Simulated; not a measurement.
# Sr3OCo, r2SCAN: a self-consistent calculation at fixed positions

Program: an electronic-structure code (development build), plane waves with its own PAW datasets. The cell is a known structure type with other elements put in, at an estimated volume. It was generated, and needn't be a real material.

## Input

Lengths are in Å, energies in eV and positions fractional. Keys for the starting density, mixing and convergence are left out.

```yaml
crystal:
  lattice:
    - [4.86288429, 0.0, 0.0]
    - [0.0, 4.86288429, 0.0]
    - [0.0, 0.0, 4.86288429]
  atoms:
    - { symbol: Sr, position: [0.0, 0.5, 0.5] }
    - { symbol: Sr, position: [0.5, 0.0, 0.5] }
    - { symbol: Sr, position: [0.5, 0.5, 0.0] }
    - { symbol: O, position: [0.5, 0.5, 0.5] }
    - { symbol: Co, position: [0.0, 0.0, 0.0] }
kpoints:
  mp_grid: { grid: [4, 4, 4], shift: [0.0, 0.0, 0.0] }
magnetization:
  spin_polarized: false
scf:
  occupations: { method: fermi_dirac }
  lower_state_search: "off"
hamiltonian:
  pseudopotentials: { kind: paw }
  xc: r2scan
basis:
  ecutwfc: 500
```

## Result

- Free energy: -16366.1113 eV per cell, -3273.2223 eV per atom (its zero depends on the PAW datasets)
- Energy extrapolated to zero smearing: -16366.0488 eV per cell
- Valence electrons: 53
- k-points at the start of the run: 10
- Spin: not polarised

Electrons near each atom are the smooth valence density's integral over a sphere (radii in Å: Sr 1.40, O 0.95, Co 1.39). The spheres may overlap, only waves up to 11 Å⁻¹ are summed, and the values aren't ionic charges.

| Atom | Electrons |
|---|---|
| Sr 1 | 8.18 |
| Sr 2 | 8.18 |
| Sr 3 | 8.18 |
| O 4 | 5.77 |
| Co 5 | 16.21 |

Long-wave Fourier components of the smooth valence density, as its integral over the cell times exp(-iG·r), in electrons:

| h k l | d, Å | Re | Im |
|---|---|---|---|
| 0 0 1 | 4.863 | 2.63 | 0.00 |
| 0 1 0 | 4.863 | 2.63 | 0.00 |
| 1 0 0 | 4.863 | 2.63 | 0.00 |
| 0 1 1 | 3.439 | 13.1 | 0.00 |
| 0 1 -1 | 3.439 | 13.1 | 0.00 |
| 1 0 1 | 3.439 | 13.1 | 0.00 |
| 1 0 -1 | 3.439 | 13.1 | 0.00 |
| 1 1 0 | 3.439 | 13.1 | 0.00 |
| 1 -1 0 | 3.439 | 13.1 | 0.00 |
| 1 1 1 | 2.808 | 20.4 | 0.00 |
| 1 1 -1 | 2.808 | 20.4 | 0.00 |
| 1 -1 1 | 2.808 | 20.4 | 0.00 |
| 1 -1 -1 | 2.808 | 20.4 | 0.00 |
| 0 0 2 | 2.431 | 25.6 | 0.00 |

This state isn't known to be the ground state.
